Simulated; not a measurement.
# Sb2Na2TiNdO, PBE: a self-consistent calculation at fixed positions

Program: an electronic-structure code (development build), plane waves with its own PAW datasets. The cell is a crystal's, with a point defect. It was generated, and needn't be a real material.

## Input

Lengths are in Å, energies in eV and positions fractional. Keys for the starting density, mixing and convergence are left out.

```yaml
crystal:
  lattice:
    - [0.039603, 4.396322, 0.094498]
    - [4.251238, 0.039603, -0.056358]
    - [2.257781, 2.029563, -8.70899]
  atoms:
    - { symbol: Sb, position: [0.117359, 0.090578, 0.765943] }
    - { symbol: Sb, position: [0.888364, 0.897687, 0.224713] }
    - { symbol: Na, position: [0.322665, 0.332274, 0.344422] }
    - { symbol: Na, position: [0.656897, 0.680342, 0.662492] }
    - { symbol: Ti, position: [0.533785, 0.021839, 0.981521] }
    - { symbol: Nd, position: [0.985862, 0.501374, 0.003438] }
    - { symbol: O, position: [0.493244, 0.498915, 0.992681] }
kpoints:
  mp_grid: { grid: [4, 5, 2], shift: [0.5, 0.5, 0.0] }
magnetization:
  spin_polarized: false
scf:
  occupations: { method: fermi_dirac }
  lower_state_search: "off"
hamiltonian:
  pseudopotentials: { kind: paw }
  xc: pbe
basis:
  ecutwfc: 420
```

## Result

- Free energy: -26343.0192 eV per cell, -3763.2885 eV per atom (its zero depends on the PAW datasets)
- Energy extrapolated to zero smearing: -26342.7835 eV per cell
- Valence electrons: 80
- k-points at the start of the run: 20
- Spin: not polarised

Electrons near each atom are the smooth valence density's integral over a sphere (radii in Å: Sb 1.40, Na 1.40, Ti 1.40, Nd 1.40, O 0.95). The spheres may overlap, only waves up to 11 Å⁻¹ are summed, and the values aren't ionic charges.

| Atom | Electrons |
|---|---|
| Sb 1 | 13.31 |
| Sb 2 | 13.31 |
| Na 3 | 8.23 |
| Na 4 | 8.26 |
| Ti 5 | 10.98 |
| Nd 6 | 11.97 |
| O 7 | 5.72 |

Long-wave Fourier components of the smooth valence density, as its integral over the cell times exp(-iG·r), in electrons:

| h k l | d, Å | Re | Im |
|---|---|---|---|
| 0 0 1 | 8.720 | 23.9 | 1.59 |
| 0 0 2 | 4.360 | -4.84 | 1.16 |
| 1 0 0 | 4.304 | 5.01 | 1.79 |
| 1 0 1 | 4.216 | 5.20 | 0.96 |
| 0 1 1 | 4.154 | 2.32 | 1.27 |
| 0 1 0 | 4.104 | 6.12 | -0.25 |
| 1 0 -1 | 3.580 | -1.98 | 5.36 |
| 0 1 2 | 3.475 | -3.41 | -1.72 |
| 1 0 2 | 3.434 | -2.22 | -0.59 |
| 0 1 -1 | 3.388 | 0.33 | -2.23 |
| 1 1 1 | 3.084 | 22.0 | 2.68 |
| 1 -1 0 | 3.025 | 21.6 | 0.46 |
| 1 1 0 | 2.918 | -11.4 | 2.07 |
| 0 0 3 | 2.906 | 23.8 | 1.23 |

This state isn't known to be the ground state.
